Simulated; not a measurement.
# TlS2CrTi2N2Br2, r2SCAN: a self-consistent calculation at fixed positions

Program: an electronic-structure code (development build), plane waves with its own PAW datasets. The cell is a stack of two films. It was generated, and needn't be a real material.

## Input

Lengths are in Å, energies in eV and positions fractional. Keys for the starting density, mixing and convergence are left out.

```yaml
crystal:
  lattice:
    - [3.597262, -0.041177, 0.01614]
    - [0.939106, -8.332858, 0.124416]
    - [0.031149, -0.110592, 7.181208]
  atoms:
    - { symbol: Tl, position: [0.824283, 0.229916, 0.031062] }
    - { symbol: S, position: [0.98376, 0.948445, 0.316724] }
    - { symbol: Cr, position: [0.050329, 0.739911, 0.115609] }
    - { symbol: S, position: [0.669117, 0.594917, 0.255207] }
    - { symbol: Ti, position: [0.220521, 0.805093, 0.813994] }
    - { symbol: Ti, position: [0.741101, 0.64984, 0.555016] }
    - { symbol: "N", position: [0.237551, 0.685765, 0.547171] }
    - { symbol: "N", position: [0.733238, 0.779004, 0.81339] }
    - { symbol: Br, position: [0.236497, 0.066201, 0.559543] }
    - { symbol: Br, position: [0.728516, 0.403316, 0.816236] }
kpoints:
  mp_grid: { grid: [5, 2, 3], shift: [0.0, 0.0, 0.0] }
magnetization:
  spin_polarized: false
scf:
  occupations: { method: fermi_dirac, width: 0.0397 }
  lower_state_search: "off"
hamiltonian:
  pseudopotentials: { kind: paw }
  xc: r2scan
basis:
  ecutwfc: 500
```

## Result

- Free energy: -28015.8411 eV per cell, -2801.5841 eV per atom (its zero depends on the PAW datasets)
- Energy extrapolated to zero smearing: -28015.8209 eV per cell
- Valence electrons: 87
- k-points at the start of the run: 16
- Spin: not polarised

Electrons near each atom are the smooth valence density's integral over a sphere (radii in Å: Tl 1.40, S 1.32, Cr 1.40, Ti 1.40, N 1.02, Br 1.40). The spheres may overlap, only waves up to 11 Å⁻¹ are summed, and the values aren't ionic charges.

| Atom | Electrons |
|---|---|
| Tl 1 | 11.62 |
| S 2 | 5.29 |
| Cr 3 | 13.51 |
| S 4 | 5.54 |
| Ti 5 | 11.94 |
| Ti 6 | 11.87 |
| N 7 | 5.04 |
| N 8 | 5.08 |
| Br 9 | 6.14 |
| Br 10 | 6.62 |

Long-wave Fourier components of the smooth valence density, as its integral over the cell times exp(-iG·r), in electrons:

| h k l | d, Å | Re | Im |
|---|---|---|---|
| 0 1 0 | 8.319 | -1.87 | 28.5 |
| 0 0 1 | 7.179 | 6.67 | 6.14 |
| 0 1 1 | 5.517 | -1.54 | -7.96 |
| 0 1 -1 | 5.357 | 4.62 | -6.21 |
| 0 2 0 | 4.159 | -27.2 | -8.47 |
| 0 2 1 | 3.646 | -25.0 | 8.88 |
| 0 0 2 | 3.589 | 4.22 | -9.28 |
| 1 0 0 | 3.570 | 15.9 | 7.53 |
| 0 2 -1 | 3.553 | -9.62 | 17.0 |
| 1 1 0 | 3.438 | 15.1 | -4.72 |
| 0 1 2 | 3.332 | 3.03 | -3.95 |
| 0 1 -2 | 3.261 | -6.15 | -11.6 |
| 1 0 1 | 3.203 | 11.7 | -4.29 |
| 1 0 -1 | 3.190 | 6.87 | 10.6 |

This state isn't known to be the ground state.
